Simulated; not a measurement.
# Sb, PBE: a self-consistent calculation at fixed positions

Program: an electronic-structure code (development build), plane waves with its own PAW datasets. The system is an isolated atom, molecule or cluster in a periodic box.

## Input

Lengths are in Å, energies in eV and positions fractional. Keys for the starting density, mixing and convergence are left out.

```yaml
crystal:
  lattice:
    - [6.346671, 0.0, 0.0]
    - [0.0, 6.846683, 0.0]
    - [0.0, 0.0, 8.94167]
  atoms:
    - { symbol: Sb, position: [0.45639, 0.776139, 0.542903] }
kpoints:
  mp_grid: { grid: [1, 1, 1], shift: [0.0, 0.0, 0.0] }
magnetization:
  spin_polarized: false
scf:
  occupations: { method: fermi_dirac }
  lower_state_search: "off"
hamiltonian:
  pseudopotentials: { kind: paw }
  xc: pbe
basis:
  ecutwfc: 420
```

## Result

- Free energy: -6480.6532 eV per cell, -6480.6532 eV per atom (its zero depends on the PAW datasets)
- Energy extrapolated to zero smearing: -6480.4466 eV per cell
- Valence electrons: 15
- k-points at the start of the run: 1
- Spin: not polarised

Electrons near each atom are the smooth valence density's integral over a sphere (radii in Å: Sb 1.40). The spheres may overlap, only waves up to 11 Å⁻¹ are summed, and the values aren't ionic charges.

| Atom | Electrons |
|---|---|
| Sb 1 | 12.81 |

Long-wave Fourier components of the smooth valence density, as its integral over the cell times exp(-iG·r), in electrons:

| h k l | d, Å | Re | Im |
|---|---|---|---|
| 0 0 1 | 8.942 | -13.4 | 3.69 |
| 0 1 0 | 6.847 | 2.16 | 13.0 |
| 1 0 0 | 6.347 | -12.5 | -3.51 |
| 0 1 1 | 5.436 | -5.18 | -11.2 |
| 0 1 -1 | 5.436 | 1.30 | -12.3 |
| 1 0 1 | 5.176 | 12.1 | 0.05 |
| 1 0 -1 | 5.176 | 10.4 | 6.28 |
| 1 1 0 | 4.654 | 1.27 | -11.6 |
| 1 -1 0 | 4.654 | -4.94 | 10.5 |
| 0 0 2 | 4.471 | 9.70 | -5.81 |
| 1 1 1 | 4.129 | 1.74 | 10.8 |
| 1 1 -1 | 4.129 | -4.06 | 10.2 |
| 1 -1 1 | 4.129 | 1.84 | -10.8 |
| 1 -1 -1 | 4.129 | 7.12 | -8.32 |

This state isn't known to be the ground state.
